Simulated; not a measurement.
# RuSe, B3LYP: a self-consistent calculation at fixed positions

Program: an electronic-structure code (development build), plane waves with its own PAW datasets. The cell is a known structure type with other elements put in, at an estimated volume. It was generated, and needn't be a real material.

## Input

Lengths are in Å, energies in eV and positions fractional. Keys for the starting density, mixing and convergence are left out.

```yaml
crystal:
  lattice:
    - [3.369342, 0.0, 0.0]
    - [0.0, 3.369342, 0.0]
    - [0.0, 0.0, 3.369342]
  atoms:
    - { symbol: Ru, position: [0.5, 0.5, 0.5], spin: 2.0 }
    - { symbol: Se, position: [0.0, 0.0, 0.0] }
kpoints:
  mp_grid: { grid: [5, 5, 5], shift: [0, 0, 0] }
magnetization:
  spin_polarized: true
scf:
  occupations: { method: fermi_dirac }
hamiltonian:
  pseudopotentials: { kind: paw }
  xc: b3lyp
basis:
  ecutwfc: 420
```

## Result

- Free energy: -11367.7484 eV per cell, -5683.8742 eV per atom (its zero depends on the PAW datasets)
- Energy extrapolated to zero smearing: -11367.7465 eV per cell
- Valence electrons: 32
- k-points at the start of the run: 10
- Spin: collinear
- Total spin moment of the cell: about 2.0 μB

Electrons near each atom are the smooth valence density's integral over a sphere (radii in Å: Ru 1.40, Se 1.40). The spheres may overlap, only waves up to 11 Å⁻¹ are summed, and the values aren't ionic charges. The spin moments are the program's own, from other spheres that don't overlap.

| Atom | Electrons | Spin moment, μB |
|---|---|---|
| Ru 1 | 14.66 | 2.03 |
| Se 2 | 14.93 | -0.17 |

Long-wave Fourier components of the smooth valence density, as its integral over the cell times exp(-iG·r), in electrons:

| h k l | d, Å | Re | Im |
|---|---|---|---|
| 0 0 1 | 3.369 | 1.04 | 0.00 |
| 0 1 0 | 3.369 | 1.04 | 0.00 |
| 1 0 0 | 3.369 | 1.04 | 0.00 |
| 0 1 1 | 2.382 | 16.7 | 0.00 |
| 0 1 -1 | 2.382 | 16.7 | 0.00 |
| 1 0 1 | 2.382 | 16.7 | 0.00 |
| 1 0 -1 | 2.382 | 16.7 | 0.00 |
| 1 1 0 | 2.382 | 16.7 | 0.00 |
| 1 -1 0 | 2.382 | 16.7 | 0.00 |
| 1 1 1 | 1.945 | 2.05 | 0.00 |
| 1 1 -1 | 1.945 | 2.05 | 0.00 |
| 1 -1 1 | 1.945 | 2.05 | 0.00 |
| 1 -1 -1 | 1.945 | 2.05 | 0.00 |
| 0 0 2 | 1.685 | 10.8 | 0.00 |

This state isn't known to be the ground state.
